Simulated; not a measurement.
# Cs2Ga14, a composed functional: a self-consistent calculation at fixed positions

Program: an electronic-structure code (development build), plane waves with its own PAW datasets. The cell is a known structure type with other elements put in, at an estimated volume, with no exact symmetry. It was generated, and needn't be a real material.

## Input

Lengths are in Å, energies in eV and positions fractional. Keys for the starting density, mixing and convergence are left out.

```yaml
crystal:
  lattice:
    - [6.8189487, -0.03052381, 0.01272766]
    - [-3.43590911, 5.94472438, 0.02247872]
    - [-3.39992785, 2.03978118, 9.86403571]
  atoms:
    - { symbol: Cs, position: [0.1712, 0.795997, 0.586746] }
    - { symbol: Cs, position: [0.813103, 0.19274, 0.423191] }
    - { symbol: Ga, position: [0.179473, 0.802127, 0.956939] }
    - { symbol: Ga, position: [0.175165, 0.389386, 0.934245] }
    - { symbol: Ga, position: [0.564509, 0.763599, 0.988642] }
    - { symbol: Ga, position: [0.866438, 0.221555, 0.042496] }
    - { symbol: Ga, position: [0.424542, 0.146934, 0.071025] }
    - { symbol: Ga, position: [0.809819, 0.570379, 0.051131] }
    - { symbol: Ga, position: [0.429501, 0.539482, 0.401964] }
    - { symbol: Ga, position: [0.528937, 0.434911, 0.655432] }
    - { symbol: Ga, position: [0.231552, 0.765159, 0.211933] }
    - { symbol: Ga, position: [0.236612, 0.240353, 0.223219] }
    - { symbol: Ga, position: [0.713884, 0.722048, 0.222241] }
    - { symbol: Ga, position: [0.794935, 0.223255, 0.767075] }
    - { symbol: Ga, position: [0.184722, 0.231548, 0.775143] }
    - { symbol: Ga, position: [0.767015, 0.753085, 0.766706] }
kpoints:
  mp_grid: { grid: [3, 3, 2], shift: [0.0, 0.0, 0.5] }
magnetization:
  spin_polarized: false
scf:
  occupations: { method: fermi_dirac, width: 0.0792 }
  lower_state_search: "off"
hamiltonian:
  pseudopotentials: { kind: paw }
  xc: { exchange: { rpbe: 0.43, slater: 0.57 }, correlation: lda }
basis:
  ecutwfc: 420
```

## Result

- Free energy: -63811.3959 eV per cell, -3988.2122 eV per atom (its zero depends on the PAW datasets)
- Energy extrapolated to zero smearing: -63811.3620 eV per cell
- Valence electrons: 200
- k-points at the start of the run: 9
- Spin: not polarised

Electrons near each atom are the smooth valence density's integral over a sphere (radii in Å: Cs 1.40, Ga 1.40). The spheres may overlap, only waves up to 11 Å⁻¹ are summed, and the values aren't ionic charges.

| Atom | Electrons |
|---|---|
| Cs 1 | 6.70 |
| Cs 2 | 6.69 |
| Ga 3 | 12.08 |
| Ga 4 | 12.30 |
| Ga 5 | 12.14 |
| Ga 6 | 12.08 |
| Ga 7 | 12.03 |
| Ga 8 | 12.14 |
| Ga 9 | 11.96 |
| Ga 10 | 12.12 |
| Ga 11 | 12.02 |
| Ga 12 | 11.86 |
| Ga 13 | 11.91 |
| Ga 14 | 11.99 |
| Ga 15 | 12.10 |
| Ga 16 | 11.89 |

Long-wave Fourier components of the smooth valence density, as its integral over the cell times exp(-iG·r), in electrons:

| h k l | d, Å | Re | Im |
|---|---|---|---|
| 0 0 1 | 9.860 | 51.8 | 0.60 |
| 1 -1 -1 | 5.820 | -7.40 | -5.25 |
| 0 1 0 | 5.803 | -20.1 | -2.21 |
| 1 0 0 | 5.784 | -6.33 | -4.43 |
| 0 1 1 | 5.522 | 22.4 | 0.46 |
| 1 -1 0 | 5.504 | 22.9 | 6.95 |
| 1 0 -1 | 5.455 | 24.9 | -10.6 |
| 0 0 2 | 4.930 | -4.40 | -10.1 |
| 1 -1 -2 | 4.632 | 2.48 | -0.98 |
| 1 0 1 | 4.625 | 0.07 | 8.77 |
| 0 1 -1 | 4.604 | -8.46 | 3.20 |
| 0 1 2 | 4.208 | -5.93 | 2.44 |
| 1 -1 1 | 4.186 | -16.2 | 3.40 |
| 1 0 -2 | 4.157 | -14.0 | -9.94 |

This state isn't known to be the ground state.
